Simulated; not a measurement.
# Sc4N4, BLYP: a self-consistent calculation at fixed positions

Program: an electronic-structure code (development build), plane waves with its own PAW datasets. The cell is strained, with displaced atoms. It was generated, and needn't be a real material.

## Input

Lengths are in Å, energies in eV and positions fractional. Keys for the starting density, mixing and convergence are left out.

```yaml
crystal:
  lattice:
    - [-2.290984, 2.373425, 4.422158]
    - [2.107487, -2.128861, 4.208128]
    - [2.112863, 2.16477, 0.015266]
  atoms:
    - { symbol: Sc, position: [0.012753, 0.977933, 0.014439] }
    - { symbol: Sc, position: [0.01051, 0.486955, 0.558835] }
    - { symbol: Sc, position: [0.501626, 0.004381, 0.48113] }
    - { symbol: Sc, position: [0.488073, 0.496781, 0.014575] }
    - { symbol: "N", position: [0.269891, 0.232878, 0.972821] }
    - { symbol: "N", position: [0.253261, 0.751781, 0.514524] }
    - { symbol: "N", position: [0.777136, 0.230631, 0.497563] }
    - { symbol: "N", position: [0.757165, 0.749398, 0.01469] }
kpoints:
  mp_grid: { grid: [4, 4, 6], shift: [0.0, 0.5, 0.5] }
magnetization:
  spin_polarized: false
scf:
  occupations: { method: gaussian, width: 0.0383 }
  lower_state_search: "off"
hamiltonian:
  pseudopotentials: { kind: paw }
  xc: blyp
basis:
  ecutwfc: 420
```

## Result

- Free energy: -10122.4613 eV per cell, -1265.3077 eV per atom (its zero depends on the PAW datasets)
- Energy extrapolated to zero smearing: -10122.4613 eV per cell
- Valence electrons: 64
- k-points at the start of the run: 48
- Spin: not polarised

Electrons near each atom are the smooth valence density's integral over a sphere (radii in Å: Sc 1.40, N 1.02). The spheres may overlap, only waves up to 11 Å⁻¹ are summed, and the values aren't ionic charges.

| Atom | Electrons |
|---|---|
| Sc 1 | 10.46 |
| Sc 2 | 10.32 |
| Sc 3 | 10.39 |
| Sc 4 | 10.23 |
| N 5 | 5.12 |
| N 6 | 5.11 |
| N 7 | 5.02 |
| N 8 | 5.04 |

Long-wave Fourier components of the smooth valence density, as the integral over the cell of the density times exp(-iG·r), in electrons:

| h k l | d, Å | Re | Im |
|---|---|---|---|
| 1 0 0 | 5.250 | 0.31 | -1.86 |
| 0 1 0 | 4.917 | 1.03 | 0.14 |
| 1 1 0 | 4.307 | -0.05 | 1.34 |
| 1 -1 0 | 3.141 | -0.04 | -0.15 |
| 0 0 1 | 3.024 | 0.37 | 0.96 |
| 2 1 0 | 2.682 | 0.84 | -1.19 |
| 1 0 1 | 2.649 | 0.88 | 2.16 |
| 2 0 0 | 2.625 | 10.1 | 1.35 |
| 1 0 -1 | 2.593 | -1.60 | -3.09 |
| 0 1 -1 | 2.591 | -1.19 | 3.88 |
| 0 1 1 | 2.561 | 0.21 | -1.37 |
| 1 2 0 | 2.546 | -0.11 | 1.39 |
| 1 1 1 | 2.485 | 9.34 | -1.18 |
| 1 1 -1 | 2.465 | 9.02 | 3.39 |

This state isn't known to be the ground state.
